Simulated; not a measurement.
# Cd4P6Br2, r2SCAN: a self-consistent calculation at fixed positions

Program: an electronic-structure code (development build), plane waves with its own PAW datasets. The cell is a slab in vacuum. It was generated, and needn't be a real material.

## Input

Lengths are in Å, energies in eV and positions fractional. Keys for the starting density, mixing and convergence are left out.

```yaml
crystal:
  lattice:
    - [7.596101, 0.0, 0.0]
    - [0.529492, 6.320555, 0.0]
    - [0.0, 0.0, 14.380276]
  atoms:
    - { symbol: Cd, position: [0.067884, 0.064158, 0.317804] }
    - { symbol: Cd, position: [0.501165, 0.846456, 0.012898] }
    - { symbol: Cd, position: [0.929703, 0.589109, 0.121145] }
    - { symbol: Cd, position: [0.497352, 0.266628, 0.225944] }
    - { symbol: P, position: [0.782662, 0.013174, 0.420354] }
    - { symbol: P, position: [0.207314, 0.117092, 0.04118] }
    - { symbol: P, position: [0.004638, 0.989096, 0.140273] }
    - { symbol: P, position: [0.597127, 0.327978, 0.401646] }
    - { symbol: P, position: [0.20077, 0.448772, 0.103446] }
    - { symbol: P, position: [0.70045, 0.285733, 0.13723] }
    - { symbol: Br, position: [0.000348, 0.515566, 0.323709] }
    - { symbol: Br, position: [0.505402, 0.781098, 0.200021] }
kpoints:
  mp_grid: { grid: [3, 3, 1], shift: [0.5, 0.0, 0.0] }
magnetization:
  spin_polarized: false
scf:
  occupations: { method: methfessel_paxton, width: 0.0312 }
  lower_state_search: "off"
hamiltonian:
  pseudopotentials: { kind: paw }
  xc: r2scan
basis:
  ecutwfc: 500
```

## Result

- Free energy: -43205.2216 eV per cell, -3600.4351 eV per atom (its zero depends on the PAW datasets)
- Energy extrapolated to zero smearing: -43205.2208 eV per cell
- Valence electrons: 124
- k-points at the start of the run: 5
- Spin: not polarised

Electrons near each atom are the smooth valence density's integral over a sphere (radii in Å: Cd 1.40, P 1.39, Br 1.40). The spheres may overlap, only waves up to 11 Å⁻¹ are summed, and the values aren't ionic charges.

| Atom | Electrons |
|---|---|
| Cd 1 | 18.57 |
| Cd 2 | 18.52 |
| Cd 3 | 18.87 |
| Cd 4 | 19.01 |
| P 5 | 4.05 |
| P 6 | 4.36 |
| P 7 | 4.27 |
| P 8 | 4.01 |
| P 9 | 4.53 |
| P 10 | 4.73 |
| Br 11 | 6.03 |
| Br 12 | 6.05 |

Long-wave Fourier components of the smooth valence density, as its integral over the cell times exp(-iG·r), in electrons:

| h k l | d, Å | Re | Im |
|---|---|---|---|
| 0 0 1 | 14.380 | 34.0 | -81.2 |
| 1 0 0 | 7.570 | -0.59 | 2.72 |
| 0 0 2 | 7.190 | -12.2 | -18.7 |
| 1 0 1 | 6.698 | -13.2 | -9.28 |
| 1 0 -1 | 6.698 | -15.7 | 7.31 |
| 0 1 0 | 6.321 | 9.11 | -5.72 |
| 0 1 1 | 5.786 | -21.4 | 19.1 |
| 0 1 -1 | 5.786 | 11.2 | 21.0 |
| 1 0 2 | 5.213 | -2.77 | 8.95 |
| 1 0 -2 | 5.213 | -15.2 | -2.16 |
| 1 1 0 | 5.064 | -12.7 | -6.90 |
| 0 0 3 | 4.793 | 10.9 | -8.19 |
| 1 1 1 | 4.777 | -21.0 | -10.3 |
| 1 1 -1 | 4.777 | -30.8 | -11.1 |

This state isn't known to be the ground state.
